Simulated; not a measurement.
# Hg4La3, PBE: a self-consistent calculation at fixed positions

Program: an electronic-structure code (development build), plane waves with its own PAW datasets. The cell is a crystal's, with a point defect. It was generated, and needn't be a real material.

## Input

Lengths are in Å, energies in eV and positions fractional. Keys for the starting density, mixing and convergence are left out.

```yaml
crystal:
  lattice:
    - [7.657605, 0.278101, 0.00549]
    - [0.278101, 7.66075, -0.000562]
    - [0.002745, -0.000281, 3.863007]
  atoms:
    - { symbol: Hg, position: [0.033629, 0.003773, 0.031333] }
    - { symbol: Hg, position: [0.010066, 0.468625, 0.039075] }
    - { symbol: Hg, position: [0.489083, 0.000326, 0.046736] }
    - { symbol: Hg, position: [0.498937, 0.496091, 0.925199] }
    - { symbol: La, position: [0.266897, 0.730559, 0.520936] }
    - { symbol: La, position: [0.758139, 0.261416, 0.4868] }
    - { symbol: La, position: [0.727533, 0.791614, 0.534743] }
kpoints:
  mp_grid: { grid: [3, 3, 5], shift: [0.0, 0.0, 0.0] }
magnetization:
  spin_polarized: false
scf:
  occupations: { method: fermi_dirac }
  lower_state_search: "off"
hamiltonian:
  pseudopotentials: { kind: paw }
  xc: pbe
basis:
  ecutwfc: 420
```

## Result

- Free energy: -74005.9661 eV per cell, -10572.2809 eV per atom (its zero depends on the PAW datasets)
- Energy extrapolated to zero smearing: -74005.8353 eV per cell
- Valence electrons: 113
- k-points at the start of the run: 23
- Spin: not polarised

Electrons near each atom are the smooth valence density's integral over a sphere (radii in Å: Hg 1.40, La 1.40). The spheres may overlap, only waves up to 11 Å⁻¹ are summed, and the values aren't ionic charges.

| Atom | Electrons |
|---|---|
| Hg 1 | 18.57 |
| Hg 2 | 18.56 |
| Hg 3 | 18.63 |
| Hg 4 | 18.66 |
| La 5 | 8.22 |
| La 6 | 8.20 |
| La 7 | 8.23 |

Long-wave Fourier components of the smooth valence density, as its integral over the cell times exp(-iG·r), in electrons:

| h k l | d, Å | Re | Im |
|---|---|---|---|
| 0 1 0 | 7.646 | 0.96 | 4.19 |
| 1 0 0 | 7.643 | -2.22 | 2.61 |
| 1 1 0 | 5.612 | 7.54 | -6.86 |
| 1 -1 0 | 5.219 | -7.56 | 4.24 |
| 0 0 1 | 3.863 | 39.8 | -2.59 |
| 0 2 0 | 3.823 | 42.1 | 7.94 |
| 2 0 0 | 3.821 | 41.1 | -5.53 |
| 1 2 0 | 3.523 | -4.71 | -5.17 |
| 2 1 0 | 3.522 | -0.90 | -10.7 |
| 1 0 1 | 3.450 | 1.10 | -18.0 |
| 0 1 -1 | 3.448 | 3.63 | 1.70 |
| 0 1 1 | 3.448 | -1.62 | -17.3 |
| 1 0 -1 | 3.446 | 3.15 | -0.82 |
| 1 -2 0 | 3.324 | 3.40 | -12.3 |

This state isn't known to be the ground state.
